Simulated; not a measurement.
# Mn4C2O8, PBE +U: a self-consistent calculation at fixed positions

Program: an electronic-structure code (development build), plane waves with its own PAW datasets. The cell is a known structure type with other elements put in, at an estimated volume. It was generated, and needn't be a real material.

## Input

Lengths are in Å, energies in eV and positions fractional. Keys for the starting density, mixing and convergence are left out.

```yaml
crystal:
  lattice:
    - [5.05597854, 0.0, 0.0]
    - [0.0, 8.91089832, 0.0]
    - [0.0, 0.0, 2.83834338]
  atoms:
    - { symbol: Mn, position: [0.0622, 0.3222, 0.5] }
    - { symbol: Mn, position: [0.9378, 0.6778, 0.5] }
    - { symbol: Mn, position: [0.5622, 0.1778, 0.5] }
    - { symbol: Mn, position: [0.4378, 0.8222, 0.5] }
    - { symbol: C, position: [0.0, 0.0, 0.0] }
    - { symbol: C, position: [0.5, 0.5, 0.0] }
    - { symbol: O, position: [0.2295, 0.0433, 0.5] }
    - { symbol: O, position: [0.7705, 0.9567, 0.5] }
    - { symbol: O, position: [0.7295, 0.4567, 0.5] }
    - { symbol: O, position: [0.2705, 0.5433, 0.5] }
    - { symbol: O, position: [0.3722, 0.3141, 0.0] }
    - { symbol: O, position: [0.6278, 0.6859, 0.0] }
    - { symbol: O, position: [0.8722, 0.1859, 0.0] }
    - { symbol: O, position: [0.1278, 0.8141, 0.0] }
kpoints:
  mp_grid: { grid: [4, 2, 6], shift: [0.0, 0.0, 0.0] }
magnetization:
  spin_polarized: true
scf:
  occupations: { method: fermi_dirac }
hamiltonian:
  pseudopotentials: { kind: paw }
  xc: pbe
  hubbard:
    projectors: all-electron-ortho-atomic
    sites: [{ species: Mn, l: d, u_eff: 2.34 }]
basis:
  ecutwfc: 420
```

## Result

- Free energy: -20618.3251 eV per cell, -1472.7375 eV per atom (its zero depends on the PAW datasets)
- Energy extrapolated to zero smearing: -20618.2927 eV per cell
- Valence electrons: 116
- k-points at the start of the run: 28 (the crystal's symmetry wasn't imposed)
- Spin: collinear
- Total spin moment of the cell: about 0.0 μB

Electrons near each atom are the smooth valence density's integral over a sphere (radii in Å: Mn 1.40, C 1.06, O 0.95). The spheres may overlap, only waves up to 11 Å⁻¹ are summed, and the values aren't ionic charges. The spin moments are the program's own, from other spheres that don't overlap.

| Atom | Electrons | Spin moment, μB |
|---|---|---|
| Mn 1 | 14.52 | 3.91 |
| Mn 2 | 14.52 | 3.91 |
| Mn 3 | 14.52 | -3.91 |
| Mn 4 | 14.52 | -3.91 |
| C 5 | 3.28 | -0.04 |
| C 6 | 3.28 | 0.04 |
| O 7 | 5.58 | 0.02 |
| O 8 | 5.58 | 0.02 |
| O 9 | 5.58 | -0.02 |
| O 10 | 5.58 | -0.02 |
| O 11 | 5.71 | 0.04 |
| O 12 | 5.71 | 0.04 |
| O 13 | 5.71 | -0.04 |
| O 14 | 5.71 | -0.04 |

Long-wave Fourier components of the smooth valence density, as its integral over the cell times exp(-iG·r), in electrons:

| h k l | d, Å | Re | Im |
|---|---|---|---|
| 0 2 0 | 4.455 | -21.4 | 0.00 |
| 1 1 0 | 4.397 | -5.91 | 0.00 |
| 1 -1 0 | 4.397 | -5.91 | 0.00 |
| 1 2 0 | 3.343 | 13.3 | 0.00 |
| 1 -2 0 | 3.343 | -13.3 | 0.00 |
| 0 0 1 | 2.838 | -36.4 | 0.00 |
| 1 3 0 | 2.561 | 28.0 | 0.00 |
| 1 -3 0 | 2.561 | 28.0 | 0.00 |
| 2 0 0 | 2.528 | 13.7 | 0.00 |
| 2 1 0 | 2.432 | -9.93 | 0.00 |
| 2 -1 0 | 2.432 | 9.93 | 0.00 |
| 0 2 1 | 2.394 | 1.77 | 0.00 |
| 0 2 -1 | 2.394 | 1.77 | 0.00 |
| 1 1 1 | 2.385 | 19.5 | 0.00 |

This state isn't known to be the ground state.
